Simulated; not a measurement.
# Yb2Ba8TeO8, PBEsol: a self-consistent calculation at fixed positions

Program: an electronic-structure code (development build), plane waves with its own PAW datasets. The system is an isolated atom, molecule or cluster in a periodic box.

## Input

Lengths are in Å, energies in eV and positions fractional. Keys for the starting density, mixing and convergence are left out.

```yaml
crystal:
  lattice:
    - [18.561594, 0.0, 0.0]
    - [0.0, 18.561594, 0.0]
    - [0.0, 0.0, 18.561594]
  atoms:
    - { symbol: Yb, position: [0.5, 0.5, 0.307115986] }
    - { symbol: Yb, position: [0.5, 0.5, 0.692884014] }
    - { symbol: Ba, position: [0.389060145, 0.389060145, 0.402810195] }
    - { symbol: Ba, position: [0.389060145, 0.389060145, 0.597189805] }
    - { symbol: Te, position: [0.5, 0.5, 0.5] }
    - { symbol: O, position: [0.389060145, 0.5, 0.320588314] }
    - { symbol: O, position: [0.5, 0.389060145, 0.320588314] }
    - { symbol: O, position: [0.389060145, 0.5, 0.679411686] }
    - { symbol: O, position: [0.5, 0.389060145, 0.679411686] }
    - { symbol: Ba, position: [0.389060145, 0.610939855, 0.402810195] }
    - { symbol: Ba, position: [0.389060145, 0.610939855, 0.597189805] }
    - { symbol: O, position: [0.5, 0.610939855, 0.320588314] }
    - { symbol: O, position: [0.5, 0.610939855, 0.679411686] }
    - { symbol: Ba, position: [0.610939855, 0.389060145, 0.402810195] }
    - { symbol: Ba, position: [0.610939855, 0.389060145, 0.597189805] }
    - { symbol: O, position: [0.610939855, 0.5, 0.320588314] }
    - { symbol: O, position: [0.610939855, 0.5, 0.679411686] }
    - { symbol: Ba, position: [0.610939855, 0.610939855, 0.402810195] }
    - { symbol: Ba, position: [0.610939855, 0.610939855, 0.597189805] }
kpoints:
  mp_grid: { grid: [1, 1, 1], shift: [0.0, 0.0, 0.0] }
magnetization:
  spin_polarized: false
scf:
  occupations: { method: fermi_dirac }
  lower_state_search: "off"
hamiltonian:
  pseudopotentials: { kind: paw }
  xc: pbesol
basis:
  ecutwfc: 420
```

## Result

- Free energy: -85652.2073 eV per cell, -4508.0109 eV per atom (its zero depends on the PAW datasets)
- Energy extrapolated to zero smearing: -85651.8831 eV per cell
- Valence electrons: 192
- k-points at the start of the run: 1
- Spin: not polarised

Electrons near each atom are the smooth valence density's integral over a sphere (radii in Å: Yb 1.40, Ba 1.40, Te 1.40, O 0.95). The spheres may overlap, only waves up to 11 Å⁻¹ are summed, and the values aren't ionic charges.

| Atom | Electrons |
|---|---|
| Yb 1 | 22.62 |
| Yb 2 | 22.62 |
| Ba 3 | 7.41 |
| Ba 4 | 7.41 |
| Te 5 | 14.22 |
| O 6 | 5.58 |
| O 7 | 5.58 |
| O 8 | 5.58 |
| O 9 | 5.58 |
| Ba 10 | 7.41 |
| Ba 11 | 7.41 |
| O 12 | 5.58 |
| O 13 | 5.58 |
| Ba 14 | 7.41 |
| Ba 15 | 7.41 |
| O 16 | 5.58 |
| O 17 | 5.58 |
| Ba 18 | 7.41 |
| Ba 19 | 7.41 |

Long-wave Fourier components of the smooth valence density, as its integral over the cell times exp(-iG·r), in electrons:

| h k l | d, Å | Re | Im |
|---|---|---|---|
| 0 0 1 | 18.562 | -116 | 0.00 |
| 0 1 0 | 18.562 | -165 | 0.00 |
| 1 0 0 | 18.562 | -165 | 0.00 |
| 0 1 1 | 13.125 | 96.9 | 0.00 |
| 0 1 -1 | 13.125 | 96.9 | 0.00 |
| 1 0 1 | 13.125 | 96.9 | 0.00 |
| 1 0 -1 | 13.125 | 96.9 | 0.00 |
| 1 1 0 | 13.125 | 143 | 0.00 |
| 1 -1 0 | 13.125 | 143 | 0.00 |
| 1 1 1 | 10.716 | -81.9 | 0.00 |
| 1 1 -1 | 10.716 | -81.9 | 0.00 |
| 1 -1 1 | 10.716 | -81.9 | 0.00 |
| 1 -1 -1 | 10.716 | -81.9 | 0.00 |
| 0 0 2 | 9.281 | -26.0 | 0.00 |

This state isn't known to be the ground state.
